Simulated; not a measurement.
# Ag2Al2, r2SCAN: a self-consistent calculation at fixed positions

Program: an electronic-structure code (development build), plane waves with its own PAW datasets. The cell is a crystal's, with a point defect. It was generated, and needn't be a real material.

## Input

Lengths are in Å, energies in eV and positions fractional. Keys for the starting density, mixing and convergence are left out.

```yaml
crystal:
  lattice:
    - [3.017571, 0.004689, -0.000511]
    - [-1.504725, 2.585929, 0.000684]
    - [-1.50897, 0.861905, 9.069512]
  atoms:
    - { symbol: Ag, position: [0.362169, 0.580771, 0.126115] }
    - { symbol: Al, position: [0.619127, 0.371588, 0.881158] }
    - { symbol: Al, position: [0.879575, 0.150058, 0.645945] }
    - { symbol: Ag, position: [0.110077, 0.885225, 0.372754] }
kpoints:
  mp_grid: { grid: [7, 7, 2], shift: [0.5, 0.0, 0.0] }
magnetization:
  spin_polarized: false
scf:
  occupations: { method: fermi_dirac }
  lower_state_search: "off"
hamiltonian:
  pseudopotentials: { kind: paw }
  xc: r2scan
basis:
  ecutwfc: 500
```

## Result

- Free energy: -16288.5140 eV per cell, -4072.1285 eV per atom (its zero depends on the PAW datasets)
- Energy extrapolated to zero smearing: -16288.4900 eV per cell
- Valence electrons: 44
- k-points at the start of the run: 50
- Spin: not polarised

Electrons near each atom are the smooth valence density's integral over a sphere (radii in Å: Ag 1.40, Al 1.40). The spheres may overlap, only waves up to 11 Å⁻¹ are summed, and the values aren't ionic charges.

| Atom | Electrons |
|---|---|
| Ag 1 | 18.13 |
| Al 2 | 2.05 |
| Al 3 | 1.97 |
| Ag 4 | 18.07 |

Long-wave Fourier components of the smooth valence density, as its integral over the cell times exp(-iG·r), in electrons:

| h k l | d, Å | Re | Im |
|---|---|---|---|
| 0 0 1 | 9.069 | 0.41 | -22.1 |
| 0 0 2 | 4.535 | -0.96 | 0.06 |
| 0 0 3 | 3.023 | 0.34 | -16.9 |
| 1 0 0 | 2.599 | 1.37 | -15.5 |
| 1 -1 -1 | 2.592 | 0.46 | 18.1 |
| 0 1 0 | 2.577 | -1.39 | 12.6 |
| 1 0 -1 | 2.564 | 0.09 | 0.02 |
| 1 -1 0 | 2.557 | 3.89 | -0.09 |
| 0 1 1 | 2.543 | -3.46 | -0.42 |
| 1 0 1 | 2.437 | -21.1 | -1.91 |
| 1 -1 -2 | 2.432 | -20.9 | 0.54 |
| 0 1 -1 | 2.419 | -20.6 | -2.12 |
| 1 0 -2 | 2.354 | 1.12 | -14.2 |
| 1 -1 1 | 2.348 | 0.17 | 11.5 |

This state isn't known to be the ground state.
